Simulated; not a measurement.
# Ba4Ge2P2N2, r2SCAN: a self-consistent calculation at fixed positions

Program: an electronic-structure code (development build), plane waves with its own PAW datasets. The cell is a known structure type with other elements put in, then strained and with its atoms displaced. It was generated, and needn't be a real material.

## Input

Lengths are in Å, energies in eV and positions fractional. Keys for the starting density, mixing and convergence are left out.

```yaml
crystal:
  lattice:
    - [7.228625, 0.122432, -0.19656]
    - [0.071105, 4.25556, 0.084893]
    - [-3.242863, 0.126841, 9.062762]
  atoms:
    - { symbol: Ba, position: [0.787994, 0.238126, 0.032064] }
    - { symbol: Ba, position: [0.209679, 0.736626, 0.965175] }
    - { symbol: Ba, position: [0.809869, 0.253386, 0.619503] }
    - { symbol: Ba, position: [0.182813, 0.76061, 0.381912] }
    - { symbol: Ge, position: [0.347216, 0.255655, 0.699957] }
    - { symbol: Ge, position: [0.665129, 0.740858, 0.293947] }
    - { symbol: P, position: [0.455548, 0.248451, 0.250556] }
    - { symbol: P, position: [0.537177, 0.745296, 0.756418] }
    - { symbol: "N", position: [0.18294, 0.243275, 0.17339] }
    - { symbol: "N", position: [0.816441, 0.751093, 0.832084] }
kpoints:
  mp_grid: { grid: [3, 4, 2], shift: [0.5, 0.0, 0.5] }
magnetization:
  spin_polarized: false
scf:
  occupations: { method: fermi_dirac }
  lower_state_search: "off"
hamiltonian:
  pseudopotentials: { kind: paw }
  xc: r2scan
basis:
  ecutwfc: 500
```

## Result

- Free energy: -34758.8896 eV per cell, -3475.8890 eV per atom (its zero depends on the PAW datasets)
- Energy extrapolated to zero smearing: -34758.8182 eV per cell
- Valence electrons: 88
- k-points at the start of the run: 12
- Spin: not polarised

Electrons near each atom are the smooth valence density's integral over a sphere (radii in Å: Ba 1.40, Ge 1.40, P 1.39, N 1.02). The spheres may overlap, only waves up to 11 Å⁻¹ are summed, and the values aren't ionic charges.

| Atom | Electrons |
|---|---|
| Ba 1 | 7.39 |
| Ba 2 | 7.39 |
| Ba 3 | 7.36 |
| Ba 4 | 7.34 |
| Ge 5 | 12.89 |
| Ge 6 | 12.83 |
| P 7 | 4.71 |
| P 8 | 4.69 |
| N 9 | 4.77 |
| N 10 | 4.74 |

Long-wave Fourier components of the smooth valence density, as its integral over the cell times exp(-iG·r), in electrons:

| h k l | d, Å | Re | Im |
|---|---|---|---|
| 0 0 1 | 8.966 | 1.29 | -0.05 |
| 1 0 0 | 6.735 | -8.31 | 0.55 |
| 1 0 -1 | 6.673 | 0.60 | 1.39 |
| 1 0 1 | 4.636 | 10.0 | -0.46 |
| 1 0 -2 | 4.577 | 19.8 | -1.38 |
| 0 0 2 | 4.483 | -18.6 | -0.10 |
| 0 1 0 | 4.251 | -0.77 | -0.04 |
| 0 1 1 | 3.904 | 13.4 | 0.17 |
| 0 1 -1 | 3.781 | -13.0 | 1.07 |
| 1 1 0 | 3.671 | -8.42 | 0.90 |
| 2 0 -1 | 3.614 | 22.1 | -1.72 |
| 1 1 -1 | 3.610 | 12.5 | -0.27 |
| 1 -1 -1 | 3.562 | -10.7 | 2.53 |
| 1 -1 0 | 3.523 | 10.2 | -0.93 |

This state isn't known to be the ground state.
